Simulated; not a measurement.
# O3Sb4Li4, r2SCAN: a self-consistent calculation at fixed positions

Program: an electronic-structure code (development build), plane waves with its own PAW datasets. The cell is a known structure type with other elements put in, at an estimated volume. It was generated, and needn't be a real material.

## Input

Lengths are in Å, energies in eV and positions fractional. Keys for the starting density, mixing and convergence are left out.

```yaml
crystal:
  lattice:
    - [0.0, 6.523192, 0.0]
    - [4.277017, 0.0, 0.0]
    - [2.138508, 3.261596, -7.112448]
  atoms:
    - { symbol: O, position: [0.0, 0.0, 0.0] }
    - { symbol: O, position: [0.6315, 0.1315, 0.737] }
    - { symbol: O, position: [0.3685, 0.8685, 0.263] }
    - { symbol: Sb, position: [0.67334, 0.5, 0.0] }
    - { symbol: Sb, position: [0.32666, 0.5, 0.0] }
    - { symbol: Sb, position: [0.21219, 0.21219, 0.57562] }
    - { symbol: Sb, position: [0.78781, 0.78781, 0.42438] }
    - { symbol: Li, position: [0.6221, 0.3211, 0.3578] }
    - { symbol: Li, position: [0.0201, 0.3211, 0.3578] }
    - { symbol: Li, position: [0.3779, 0.6789, 0.6422] }
    - { symbol: Li, position: [0.9799, 0.6789, 0.6422] }
kpoints:
  mp_grid: { grid: [3, 5, 3], shift: [0.0, 0.5, 0.0] }
magnetization:
  spin_polarized: false
scf:
  occupations: { method: fermi_dirac }
  lower_state_search: "off"
hamiltonian:
  pseudopotentials: { kind: paw }
  xc: r2scan
basis:
  ecutwfc: 500
```

## Result

- Free energy: -28509.2966 eV per cell, -2591.7542 eV per atom (its zero depends on the PAW datasets)
- Energy extrapolated to zero smearing: -28509.1704 eV per cell
- Valence electrons: 90
- k-points at the start of the run: 16
- Spin: not polarised

Electrons near each atom are the smooth valence density's integral over a sphere (radii in Å: O 0.95, Sb 1.40, Li 1.40). The spheres may overlap, only waves up to 11 Å⁻¹ are summed, and the values aren't ionic charges.

| Atom | Electrons |
|---|---|
| O 1 | 5.30 |
| O 2 | 5.31 |
| O 3 | 5.31 |
| Sb 4 | 13.18 |
| Sb 5 | 13.18 |
| Sb 6 | 13.12 |
| Sb 7 | 13.12 |
| Li 8 | 3.04 |
| Li 9 | 3.04 |
| Li 10 | 3.04 |
| Li 11 | 3.04 |

Long-wave Fourier components of the smooth valence density, as its integral over the cell times exp(-iG·r), in electrons:

| h k l | d, Å | Re | Im |
|---|---|---|---|
| 0 0 1 | 7.112 | 1.01 | 0.00 |
| 1 0 0 | 5.929 | -6.32 | 0.00 |
| 1 0 1 | 5.929 | -6.32 | 0.00 |
| 0 1 1 | 4.096 | -8.05 | 0.00 |
| 0 1 0 | 4.096 | -8.05 | 0.00 |
| 1 0 2 | 3.835 | -13.1 | 0.00 |
| 1 0 -1 | 3.835 | -13.1 | 0.00 |
| 1 1 1 | 3.577 | 21.8 | 0.00 |
| 1 -1 0 | 3.577 | 21.8 | 0.00 |
| 0 0 2 | 3.556 | 25.5 | 0.00 |
| 2 0 1 | 3.262 | 16.0 | 0.00 |
| 1 1 0 | 3.195 | -0.93 | 0.00 |
| 1 1 2 | 3.195 | -0.93 | 0.00 |
| 1 -1 1 | 3.195 | -0.93 | 0.00 |

This state isn't known to be the ground state.
